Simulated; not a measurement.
# SrTmBr3, r2SCAN: a self-consistent calculation at fixed positions

Program: an electronic-structure code (development build), plane waves with its own PAW datasets. The cell is a known structure type with other elements put in, then strained and with its atoms displaced. It was generated, and needn't be a real material.

## Input

Lengths are in Å, energies in eV and positions fractional. Keys for the starting density, mixing and convergence are left out.

```yaml
crystal:
  lattice:
    - [5.139287, -0.033517, -0.025672]
    - [-0.033517, 5.080904, 0.090126]
    - [-0.025672, 0.090126, 4.933568]
  atoms:
    - { symbol: Sr, position: [0.015151, 0.983269, 0.972741] }
    - { symbol: Tm, position: [0.500099, 0.481233, 0.499708] }
    - { symbol: Br, position: [0.492651, 0.520463, 0.993659] }
    - { symbol: Br, position: [0.037298, 0.49502, 0.448149] }
    - { symbol: Br, position: [0.46167, 0.946335, 0.467132] }
kpoints:
  mp_grid: { grid: [4, 4, 4], shift: [0.0, 0.0, 0.5] }
magnetization:
  spin_polarized: false
scf:
  occupations: { method: gaussian, width: 0.0521 }
  lower_state_search: standard
hamiltonian:
  pseudopotentials: { kind: paw }
  xc: r2scan
basis:
  ecutwfc: 500
```

## Result

- Free energy: -24861.4693 eV per cell, -4972.2939 eV per atom (its zero depends on the PAW datasets)
- Energy extrapolated to zero smearing: -24861.4643 eV per cell
- Valence electrons: 54
- k-points at the start of the run: 32
- Spin: not polarised

Electrons near each atom are the smooth valence density's integral over a sphere (radii in Å: Sr 1.40, Tm 1.40, Br 1.40). The spheres may overlap, only waves up to 11 Å⁻¹ are summed, and the values aren't ionic charges.

| Atom | Electrons |
|---|---|
| Sr 1 | 7.95 |
| Tm 2 | 21.64 |
| Br 3 | 6.41 |
| Br 4 | 6.36 |
| Br 5 | 6.40 |

Long-wave Fourier components of the smooth valence density, as its integral over the cell times exp(-iG·r), in electrons:

| h k l | d, Å | Re | Im |
|---|---|---|---|
| 1 0 0 | 5.139 | -18.0 | -3.39 |
| 0 1 0 | 5.078 | -18.0 | 0.65 |
| 0 0 1 | 4.931 | -17.5 | -1.32 |
| 1 -1 0 | 3.635 | 19.1 | -1.11 |
| 0 1 1 | 3.603 | 19.2 | 3.27 |
| 1 1 0 | 3.589 | 19.7 | 0.46 |
| 1 0 -1 | 3.576 | 19.5 | 0.67 |
| 1 0 1 | 3.541 | 18.7 | 1.39 |
| 0 1 -1 | 3.476 | 18.7 | 0.71 |
| 1 -1 -1 | 2.973 | -3.58 | -1.86 |
| 1 1 1 | 2.928 | -3.73 | 1.11 |
| 1 -1 1 | 2.881 | -3.13 | 2.65 |
| 1 1 -1 | 2.877 | -3.68 | -3.19 |
| 2 0 0 | 2.569 | 23.8 | -0.49 |

This state isn't known to be the ground state.
